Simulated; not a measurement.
# B2O6Li2Cd2, r2SCAN: a self-consistent calculation at fixed positions

Program: an electronic-structure code (development build), plane waves with its own PAW datasets. The cell is a known structure type with other elements put in, at an estimated volume, with no exact symmetry. It was generated, and needn't be a real material.

## Input

Lengths are in Å, energies in eV and positions fractional. Keys for the starting density, mixing and convergence are left out.

```yaml
crystal:
  lattice:
    - [2.0290401, 4.17956599, 2.71443569]
    - [6.31687085, -0.04804728, 0.01870965]
    - [-0.05119466, 0.12980908, -5.40856875]
  atoms:
    - { symbol: B, position: [0.190543, 0.739672, 0.931269] }
    - { symbol: B, position: [0.807251, 0.263643, 0.073871] }
    - { symbol: O, position: [0.367172, 0.817645, 0.849949] }
    - { symbol: O, position: [0.626238, 0.181894, 0.135088] }
    - { symbol: O, position: [0.269482, 0.701968, 0.22813] }
    - { symbol: O, position: [0.73073, 0.301642, 0.782563] }
    - { symbol: Li, position: [0.427168, 0.333964, 0.365652] }
    - { symbol: Li, position: [0.57284, 0.664493, 0.63991] }
    - { symbol: Cd, position: [0.16071, 0.231865, 0.738116] }
    - { symbol: Cd, position: [0.848552, 0.765098, 0.260352] }
    - { symbol: O, position: [0.050298, 0.3199, 0.289887] }
    - { symbol: O, position: [0.958588, 0.683398, 0.714635] }
kpoints:
  mp_grid: { grid: [4, 3, 4], shift: [0.5, 0.0, 0.5] }
magnetization:
  spin_polarized: false
scf:
  occupations: { method: fermi_dirac, width: 0.031 }
  lower_state_search: "off"
hamiltonian:
  pseudopotentials: { kind: paw }
  xc: r2scan
basis:
  ecutwfc: 500
```

## Result

- Free energy: -20680.7602 eV per cell, -1723.3967 eV per atom (its zero depends on the PAW datasets)
- Energy extrapolated to zero smearing: -20680.7602 eV per cell
- Valence electrons: 88
- k-points at the start of the run: 24
- Spin: not polarised

Electrons near each atom are the smooth valence density's integral over a sphere (radii in Å: B 1.15, O 0.95, Li 1.40, Cd 1.40). The spheres may overlap, only waves up to 11 Å⁻¹ are summed, and the values aren't ionic charges.

| Atom | Electrons |
|---|---|
| B 1 | 4.68 |
| B 2 | 4.75 |
| O 3 | 5.80 |
| O 4 | 5.83 |
| O 5 | 5.81 |
| O 6 | 5.83 |
| Li 7 | 3.42 |
| Li 8 | 3.46 |
| Cd 9 | 18.58 |
| Cd 10 | 18.57 |
| O 11 | 5.82 |
| O 12 | 5.84 |

Long-wave Fourier components of the smooth valence density, as its integral over the cell times exp(-iG·r), in electrons:

| h k l | d, Å | Re | Im |
|---|---|---|---|
| 0 1 0 | 5.732 | -2.72 | 0.13 |
| 0 0 1 | 4.614 | 4.18 | 0.30 |
| 1 0 -1 | 4.519 | -24.3 | 1.65 |
| 1 1 0 | 4.422 | -13.8 | 0.71 |
| 1 0 0 | 4.258 | 16.7 | -0.94 |
| 1 1 -1 | 4.055 | -14.6 | 0.30 |
| 0 1 1 | 4.030 | 24.1 | 0.05 |
| 0 1 -1 | 3.274 | -14.4 | -0.63 |
| 1 -1 -1 | 3.195 | -9.11 | -0.69 |
| 1 2 0 | 3.042 | -16.5 | 0.73 |
| 1 -1 0 | 2.887 | 6.46 | -1.17 |
| 0 2 0 | 2.866 | -48.2 | -0.20 |
| 1 2 -1 | 2.736 | 8.64 | -0.26 |
| 1 1 1 | 2.717 | 27.2 | 0.38 |

This state isn't known to be the ground state.
